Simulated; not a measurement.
# O8V4, a composed functional: a self-consistent calculation at fixed positions

Program: an electronic-structure code (development build), plane waves with its own PAW datasets. The cell is strained, with displaced atoms. It was generated, and needn't be a real material.

## Input

Lengths are in Å, energies in eV and positions fractional. Keys for the starting density, mixing and convergence are left out.

```yaml
crystal:
  lattice:
    - [4.80483412, 3.0566918, -0.0020752]
    - [4.75476474, -2.97777801, -0.12767631]
    - [0.08971434, -0.09856473, -4.78913945]
  atoms:
    - { symbol: O, position: [0.12871874, 0.13281277, 0.22481263] }
    - { symbol: O, position: [0.89438225, 0.88235059, 0.77424464] }
    - { symbol: V, position: [0.26260657, 0.73377976, 0.01538311] }
    - { symbol: V, position: [0.72312124, 0.26890039, 0.0131583] }
    - { symbol: V, position: [0.21628959, 0.23885809, 0.49912837] }
    - { symbol: V, position: [0.7463468, 0.75892739, 0.49954232] }
    - { symbol: O, position: [0.37283416, 0.91434818, 0.67904439] }
    - { symbol: O, position: [0.10002835, 0.64478181, 0.31527838] }
    - { symbol: O, position: [0.6355063, 0.10127429, 0.30125769] }
    - { symbol: O, position: [0.89206596, 0.35512479, 0.68053836] }
    - { symbol: O, position: [0.6024958, 0.60685717, 0.1887857] }
    - { symbol: O, position: [0.36628771, 0.38513164, 0.82212291] }
kpoints:
  mp_grid: { grid: [4, 4, 4], shift: [0.0, 0.0, 0.5] }
magnetization:
  spin_polarized: false
scf:
  occupations: { method: fermi_dirac }
  lower_state_search: "off"
hamiltonian:
  pseudopotentials: { kind: paw }
  xc:
    exchange: { pbe: { weight: 1.0, kappa: 0.859, mu: 0.2694 } }
    correlation: pbesol
basis:
  ecutwfc: 420
```

## Result

- Free energy: -16316.2885 eV per cell, -1359.6907 eV per atom (its zero depends on the PAW datasets)
- Energy extrapolated to zero smearing: -16316.1344 eV per cell
- Valence electrons: 100
- k-points at the start of the run: 32
- Spin: not polarised

Electrons near each atom are the smooth valence density's integral over a sphere (radii in Å: O 0.95, V 1.40). The spheres may overlap, only waves up to 11 Å⁻¹ are summed, and the values aren't ionic charges.

| Atom | Electrons |
|---|---|
| O 1 | 5.75 |
| O 2 | 5.59 |
| V 3 | 12.54 |
| V 4 | 12.67 |
| V 5 | 13.62 |
| V 6 | 12.59 |
| O 7 | 5.69 |
| O 8 | 5.64 |
| O 9 | 5.68 |
| O 10 | 5.66 |
| O 11 | 5.68 |
| O 12 | 5.59 |

Long-wave Fourier components of the smooth valence density, as its integral over the cell times exp(-iG·r), in electrons:

| h k l | d, Å | Re | Im |
|---|---|---|---|
| 1 0 0 | 5.140 | 0.68 | -0.83 |
| 0 1 0 | 5.059 | 0.67 | -0.97 |
| 0 0 1 | 4.784 | -2.48 | -2.33 |
| 1 1 0 | 4.777 | 0.57 | -1.45 |
| 0 1 1 | 3.571 | -4.79 | 0.45 |
| 1 0 -1 | 3.534 | -7.11 | -1.85 |
| 1 0 1 | 3.471 | -5.82 | 0.49 |
| 1 1 1 | 3.437 | 35.6 | 1.95 |
| 0 1 -1 | 3.389 | -6.68 | -1.26 |
| 1 1 -1 | 3.326 | 35.9 | 5.66 |
| 1 -1 0 | 3.015 | 0.83 | 0.98 |
| 2 1 0 | 2.837 | -6.80 | 1.81 |
| 1 2 0 | 2.796 | -9.37 | 0.52 |
| 1 -1 -1 | 2.600 | -18.1 | -3.20 |

This state isn't known to be the ground state.
